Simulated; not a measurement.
# Cl8F6Co, r2SCAN: a self-consistent calculation at fixed positions

Program: an electronic-structure code (development build), plane waves with its own PAW datasets. The cell is a crystal's, with a point defect. It was generated, and needn't be a real material.

## Input

Lengths are in Å, energies in eV and positions fractional. Keys for the starting density, mixing and convergence are left out.

```yaml
crystal:
  lattice:
    - [0.122569, 5.200129, 5.202883]
    - [5.038763, 0.102099, 5.223353]
    - [5.059298, 5.241135, 0.081563]
  atoms:
    - { symbol: Cl, position: [0.737335, 0.241348, 0.261988] }
    - { symbol: Cl, position: [0.208958, 0.777303, 0.20344] }
    - { symbol: Cl, position: [0.296352, 0.769689, 0.746997] }
    - { symbol: Cl, position: [0.744459, 0.26117, 0.724903] }
    - { symbol: Cl, position: [0.219144, 0.275468, 0.728412] }
    - { symbol: F, position: [0.822366, 0.718815, 0.277743] }
    - { symbol: Cl, position: [0.240286, 0.286635, 0.214481] }
    - { symbol: Cl, position: [0.766823, 0.792578, 0.739901] }
    - { symbol: F, position: [0.503454, 0.0058, 0.951601] }
    - { symbol: Cl, position: [0.532905, 0.976833, 0.505772] }
    - { symbol: F, position: [0.979485, 0.549916, 0.486834] }
    - { symbol: F, position: [0.991148, 0.509457, 0.009589] }
    - { symbol: F, position: [0.502296, 0.514459, 0.983503] }
    - { symbol: F, position: [0.010659, 0.027128, 0.484805] }
    - { symbol: Co, position: [0.041828, 0.021862, 0.988995] }
kpoints:
  mp_grid: { grid: [3, 3, 3], shift: [0.5, 0.0, 0.5] }
magnetization:
  spin_polarized: false
scf:
  occupations: { method: cold, width: 0.0166 }
  lower_state_search: "off"
hamiltonian:
  pseudopotentials: { kind: paw }
  xc: r2scan
basis:
  ecutwfc: 500
```

## Result

- Free energy: -18636.2085 eV per cell, -1242.4139 eV per atom (its zero depends on the PAW datasets)
- Energy extrapolated to zero smearing: -18636.2087 eV per cell
- Valence electrons: 115
- k-points at the start of the run: 14
- Spin: not polarised

Electrons near each atom are the smooth valence density's integral over a sphere (radii in Å: Cl 1.28, F 0.96, Co 1.39). The spheres may overlap, only waves up to 11 Å⁻¹ are summed, and the values aren't ionic charges.

| Atom | Electrons |
|---|---|
| Cl 1 | 6.00 |
| Cl 2 | 6.15 |
| Cl 3 | 6.03 |
| Cl 4 | 5.86 |
| Cl 5 | 6.02 |
| F 6 | 6.49 |
| Cl 7 | 5.81 |
| Cl 8 | 5.82 |
| F 9 | 6.49 |
| Cl 10 | 5.96 |
| F 11 | 6.46 |
| F 12 | 6.48 |
| F 13 | 6.51 |
| F 14 | 6.49 |
| Co 15 | 16.47 |

Long-wave Fourier components of the smooth valence density, as its integral over the cell times exp(-iG·r), in electrons:

| h k l | d, Å | Re | Im |
|---|---|---|---|
| 1 1 1 | 6.016 | 19.4 | -5.86 |
| 0 0 1 | 5.890 | 15.2 | 1.73 |
| 0 1 0 | 5.858 | 14.0 | 0.89 |
| 1 0 0 | 5.824 | 19.9 | -1.11 |
| 1 1 0 | 5.171 | 0.98 | -3.11 |
| 1 0 1 | 5.168 | 1.34 | -16.7 |
| 0 1 1 | 4.986 | 4.05 | 2.72 |
| 2 1 1 | 3.676 | 1.41 | -7.05 |
| 1 1 2 | 3.639 | 5.40 | -9.04 |
| 0 1 -1 | 3.635 | 1.21 | -6.25 |
| 1 2 1 | 3.625 | -2.48 | -2.21 |
| 1 0 -1 | 3.554 | -2.10 | -1.21 |
| 1 -1 0 | 3.539 | 4.69 | -4.56 |
| 2 1 2 | 3.147 | 17.4 | -8.74 |

This state isn't known to be the ground state.
